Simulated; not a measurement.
# Co2F6Li2IrIn, PBE: a self-consistent calculation at fixed positions

Program: an electronic-structure code (development build), plane waves with its own PAW datasets. The cell is a stack of two films. It was generated, and needn't be a real material.

## Input

Lengths are in Å, energies in eV and positions fractional. Keys for the starting density, mixing and convergence are left out.

```yaml
crystal:
  lattice:
    - [4.685682, -0.095068, -0.017229]
    - [-2.425169, 4.023596, 0.005227]
    - [-0.032181, -0.007305, 8.547599]
  atoms:
    - { symbol: Co, position: [0.944837, 0.446803, 0.069929] }
    - { symbol: Co, position: [0.586065, 0.754093, 0.338792] }
    - { symbol: F, position: [0.615631, 0.136085, 0.461532] }
    - { symbol: F, position: [0.272233, 0.450611, 0.467148] }
    - { symbol: F, position: [0.914763, 0.757198, 0.477626] }
    - { symbol: F, position: [0.608343, 0.462701, 0.194106] }
    - { symbol: F, position: [0.956206, 0.144457, 0.198501] }
    - { symbol: F, position: [0.304723, 0.811825, 0.193302] }
    - { symbol: Li, position: [0.794851, 0.261227, 0.720609] }
    - { symbol: Li, position: [0.485689, 0.603807, 0.922203] }
    - { symbol: Ir, position: [0.488814, 0.632617, 0.631757] }
    - { symbol: In, position: [0.150631, 0.960408, 0.830631] }
kpoints:
  mp_grid: { grid: [5, 5, 2], shift: [0.0, 0.5, 0.0] }
magnetization:
  spin_polarized: false
scf:
  occupations: { method: fermi_dirac }
  lower_state_search: "off"
hamiltonian:
  pseudopotentials: { kind: paw }
  xc: pbe
basis:
  ecutwfc: 420
```

## Result

- Free energy: -33036.5583 eV per cell, -2753.0465 eV per atom (its zero depends on the PAW datasets)
- Energy extrapolated to zero smearing: -33036.3824 eV per cell
- Valence electrons: 112
- k-points at the start of the run: 26
- Spin: not polarised

Electrons near each atom are the smooth valence density's integral over a sphere (radii in Å: Co 1.39, F 0.96, Li 1.40, Ir 1.40, In 1.40). The spheres may overlap, only waves up to 11 Å⁻¹ are summed, and the values aren't ionic charges.

| Atom | Electrons |
|---|---|
| Co 1 | 16.79 |
| Co 2 | 17.42 |
| F 3 | 6.63 |
| F 4 | 6.98 |
| F 5 | 6.65 |
| F 6 | 6.69 |
| F 7 | 6.69 |
| F 8 | 6.67 |
| Li 9 | 2.82 |
| Li 10 | 2.88 |
| Ir 11 | 16.54 |
| In 12 | 11.38 |

Long-wave Fourier components of the smooth valence density, as its integral over the cell times exp(-iG·r), in electrons:

| h k l | d, Å | Re | Im |
|---|---|---|---|
| 0 0 1 | 8.547 | -10.0 | -17.8 |
| 0 0 2 | 4.274 | -1.68 | -6.42 |
| 1 -1 0 | 4.109 | 3.17 | 15.0 |
| 0 1 0 | 3.974 | -15.3 | 18.8 |
| 1 0 0 | 3.964 | -8.18 | 6.34 |
| 1 -1 -1 | 3.711 | -27.5 | -22.4 |
| 1 -1 1 | 3.695 | -7.68 | -7.32 |
| 1 0 -1 | 3.606 | 12.9 | -5.36 |
| 0 1 -1 | 3.606 | -4.16 | -19.8 |
| 0 1 1 | 3.601 | -1.10 | -8.33 |
| 1 0 1 | 3.586 | 38.2 | -3.08 |
| 1 -1 -2 | 2.970 | -12.8 | -15.1 |
| 1 -1 2 | 2.954 | -7.52 | 9.70 |
| 1 0 -2 | 2.917 | 7.83 | 9.37 |

This state isn't known to be the ground state.
